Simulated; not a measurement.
# Ni2Ca4, r2SCAN with spin-orbit coupling: a self-consistent calculation at fixed positions

Program: an electronic-structure code (development build), plane waves with its own PAW datasets. The cell is a known structure type with other elements put in, then strained and with its atoms displaced. It was generated, and needn't be a real material.

## Input

Lengths are in Å, energies in eV and positions fractional. Keys for the starting density, mixing and convergence are left out.

```yaml
crystal:
  lattice:
    - [0.026159, 4.367295, -0.054147]
    - [4.229057, 0.026159, 0.022691]
    - [2.087959, 2.291341, -7.545445]
  atoms:
    - { symbol: Ni, position: [0.087366, 0.10598, 0.76391], spin: 2, spin_axis: [0.00599, 0.99991, -0.0124] }
    - { symbol: Ca, position: [0.70982, 0.651998, 0.688409] }
    - { symbol: Ca, position: [0.291862, 0.342005, 0.382828] }
    - { symbol: Ca, position: [0.562542, 0.006815, 0.98651] }
    - { symbol: Ca, position: [0.999986, 0.505726, 0.012191] }
    - { symbol: Ni, position: [0.836531, 0.828382, 0.287244], spin: 2, spin_axis: [0.00599, 0.99991, -0.0124] }
kpoints:
  mp_grid: { grid: [4, 5, 3], shift: [0.5, 0.5, 0.5] }
magnetization:
  noncollinear: true
  spin_orbit: true
scf:
  occupations: { method: fermi_dirac, width: 0.0129 }
hamiltonian:
  pseudopotentials: { kind: paw_fr }
  xc: r2scan
basis:
  ecutwfc: 500
```

## Result

- Free energy: -18969.6942 eV per cell, -3161.6157 eV per atom (its zero depends on the PAW datasets)
- Energy extrapolated to zero smearing: -18969.6930 eV per cell
- Valence electrons: 76
- k-points at the start of the run: 60
- Spin: spinor wavefunctions, with every site's spin moment under 0.01 μB

Electrons near each atom are the smooth valence density's integral over a sphere (radii in Å: Ni 1.38, Ca 1.40). The spheres may overlap, only waves up to 11 Å⁻¹ are summed, and the values aren't ionic charges.

| Atom | Electrons |
|---|---|
| Ni 1 | 17.63 |
| Ca 2 | 8.51 |
| Ca 3 | 8.42 |
| Ca 4 | 8.76 |
| Ca 5 | 8.68 |
| Ni 6 | 17.40 |

Long-wave Fourier components of the smooth valence density, as its integral over the cell times exp(-iG·r), in electrons:

| h k l | d, Å | Re | Im |
|---|---|---|---|
| 0 0 1 | 7.528 | 5.34 | 2.73 |
| 1 0 1 | 4.222 | 11.7 | 5.36 |
| 1 0 0 | 4.165 | 18.3 | 7.96 |
| 0 1 0 | 4.083 | 11.6 | 3.92 |
| 0 1 1 | 4.060 | 17.3 | 3.10 |
| 0 0 2 | 3.764 | -19.2 | 11.5 |
| 1 0 2 | 3.336 | -12.0 | -2.98 |
| 1 0 -1 | 3.254 | -8.15 | -2.84 |
| 0 1 -1 | 3.251 | -9.99 | -6.43 |
| 0 1 2 | 3.216 | -10.5 | -0.48 |
| 1 1 1 | 3.057 | 26.5 | 8.05 |
| 1 -1 0 | 3.019 | 27.0 | 2.39 |
| 1 1 2 | 2.841 | -16.5 | 4.35 |
| 1 -1 1 | 2.827 | -17.3 | 2.82 |

This state isn't known to be the ground state.
